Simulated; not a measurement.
# NZnLiCdTlS2, PBE: a self-consistent calculation at fixed positions

Program: an electronic-structure code (development build), plane waves with its own PAW datasets. The cell is a stack of two films. It was generated, and needn't be a real material.

## Input

Lengths are in Å, energies in eV and positions fractional. Keys for the starting density, mixing and convergence are left out.

```yaml
crystal:
  lattice:
    - [3.705643, -0.031926, -0.073316]
    - [1.880469, -3.120789, -0.1233]
    - [-0.210119, 0.286724, 10.004605]
  atoms:
    - { symbol: "N", position: [0.278545, 0.864998, 0.121175] }
    - { symbol: Zn, position: [0.93347, 0.527313, 0.063478] }
    - { symbol: Li, position: [0.605586, 0.192979, 0.193975] }
    - { symbol: Cd, position: [0.642584, 0.558176, 0.713772] }
    - { symbol: Tl, position: [0.663744, 0.546861, 0.364216] }
    - { symbol: S, position: [0.975416, 0.896885, 0.887465] }
    - { symbol: S, position: [0.312579, 0.22569, 0.535775] }
kpoints:
  mp_grid: { grid: [6, 6, 2], shift: [0.5, 0.5, 0.0] }
magnetization:
  spin_polarized: false
scf:
  occupations: { method: fermi_dirac }
  lower_state_search: "off"
hamiltonian:
  pseudopotentials: { kind: paw }
  xc: pbe
basis:
  ecutwfc: 420
```

## Result

- Free energy: -25409.7279 eV per cell, -3629.9611 eV per atom (its zero depends on the PAW datasets)
- Energy extrapolated to zero smearing: -25409.6910 eV per cell
- Valence electrons: 65
- k-points at the start of the run: 36
- Spin: not polarised

Electrons near each atom are the smooth valence density's integral over a sphere (radii in Å: N 1.02, Zn 1.40, Li 1.40, Cd 1.40, Tl 1.40, S 1.32). The spheres may overlap, only waves up to 11 Å⁻¹ are summed, and the values aren't ionic charges.

| Atom | Electrons |
|---|---|
| N 1 | 4.62 |
| Zn 2 | 11.43 |
| Li 3 | 3.59 |
| Cd 4 | 18.64 |
| Tl 5 | 11.40 |
| S 6 | 5.28 |
| S 7 | 5.35 |

Long-wave Fourier components of the smooth valence density, as its integral over the cell times exp(-iG·r), in electrons:

| h k l | d, Å | Re | Im |
|---|---|---|---|
| 0 0 1 | 9.987 | 1.62 | 3.94 |
| 0 0 2 | 4.993 | -6.30 | -8.33 |
| 0 0 3 | 3.329 | 10.3 | -20.6 |
| 1 1 0 | 3.202 | -0.32 | -20.8 |
| 1 0 0 | 3.158 | -5.01 | 16.1 |
| 1 1 -1 | 3.107 | -8.90 | 0.58 |
| 0 1 0 | 3.101 | -22.5 | 8.16 |
| 1 0 -1 | 3.015 | 18.7 | 2.79 |
| 0 1 -1 | 3.009 | 5.57 | 8.69 |
| 1 0 1 | 3.006 | 7.91 | -7.66 |
| 1 1 1 | 2.994 | 1.03 | 9.33 |
| 0 1 1 | 2.915 | -0.54 | -0.98 |
| 1 1 -2 | 2.776 | -7.85 | 4.10 |
| 0 1 -2 | 2.703 | 5.74 | -7.66 |

This state isn't known to be the ground state.
